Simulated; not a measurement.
# B2Na2P4K4, r2SCAN: a self-consistent calculation at fixed positions

Program: an electronic-structure code (development build), plane waves with its own PAW datasets. The cell is a known structure type with other elements put in, at an estimated volume, with no exact symmetry. It was generated, and needn't be a real material.

## Input

Lengths are in Å, energies in eV and positions fractional. Keys for the starting density, mixing and convergence are left out.

```yaml
crystal:
  lattice:
    - [0.01611092, 4.9864457, 0.03409663]
    - [6.28903138, -2.47299834, -0.00661146]
    - [-0.07311571, 2.4223359, -10.37684534]
  atoms:
    - { symbol: B, position: [0.509853, 0.989722, 0.995858] }
    - { symbol: Na, position: [0.315146, 0.456229, 0.854606] }
    - { symbol: Na, position: [0.71401, 0.542641, 0.125266] }
    - { symbol: P, position: [0.438678, 0.306997, 0.374386] }
    - { symbol: P, position: [0.546375, 0.701124, 0.628377] }
    - { symbol: K, position: [0.020606, 0.849572, 0.820764] }
    - { symbol: K, position: [0.956458, 0.134377, 0.18605] }
    - { symbol: B, position: [0.512379, 0.488721, 0.487002] }
    - { symbol: P, position: [0.330794, 0.767962, 0.079828] }
    - { symbol: P, position: [0.662554, 0.22618, 0.919584] }
    - { symbol: K, position: [0.145882, 0.762638, 0.409967] }
    - { symbol: K, position: [0.853357, 0.249586, 0.581644] }
kpoints:
  mp_grid: { grid: [4, 3, 2], shift: [0.5, 0.0, 0.0] }
magnetization:
  spin_polarized: false
scf:
  occupations: { method: fermi_dirac }
  lower_state_search: "off"
hamiltonian:
  pseudopotentials: { kind: paw }
  xc: r2scan
basis:
  ecutwfc: 500
```

## Result

- Free energy: -12502.3357 eV per cell, -1041.8613 eV per atom (its zero depends on the PAW datasets)
- Energy extrapolated to zero smearing: -12502.3357 eV per cell
- Valence electrons: 80
- k-points at the start of the run: 12
- Spin: not polarised

Electrons near each atom are the smooth valence density's integral over a sphere (radii in Å: B 1.15, Na 1.40, P 1.39, K 1.40). The spheres may overlap, only waves up to 11 Å⁻¹ are summed, and the values aren't ionic charges.

| Atom | Electrons |
|---|---|
| B 1 | 3.35 |
| Na 2 | 8.27 |
| Na 3 | 8.27 |
| P 4 | 4.90 |
| P 5 | 4.48 |
| K 6 | 7.83 |
| K 7 | 7.82 |
| B 8 | 3.05 |
| P 9 | 4.89 |
| P 10 | 4.83 |
| K 11 | 7.84 |
| K 12 | 7.84 |

Long-wave Fourier components of the smooth valence density, as its integral over the cell times exp(-iG·r), in electrons:

| h k l | d, Å | Re | Im |
|---|---|---|---|
| 0 0 1 | 10.393 | 5.55 | 0.18 |
| 0 1 0 | 6.297 | -7.31 | 0.53 |
| 0 1 -1 | 5.408 | 1.77 | 2.15 |
| 0 1 1 | 5.363 | -0.73 | -0.03 |
| 0 0 2 | 5.197 | 3.85 | 0.92 |
| 1 0 0 | 4.550 | 2.18 | 1.30 |
| 1 -1 0 | 4.524 | 2.08 | -0.84 |
| 1 0 1 | 4.519 | 0.06 | -0.10 |
| 1 -1 1 | 4.507 | -1.46 | 0.34 |
| 0 1 -2 | 4.027 | 0.92 | -0.40 |
| 0 1 2 | 3.990 | -6.13 | 0.11 |
| 1 0 -1 | 3.888 | -6.93 | 2.41 |
| 1 -1 -1 | 3.864 | 10.2 | -1.68 |
| 1 -1 2 | 3.831 | -2.81 | 0.16 |

This state isn't known to be the ground state.
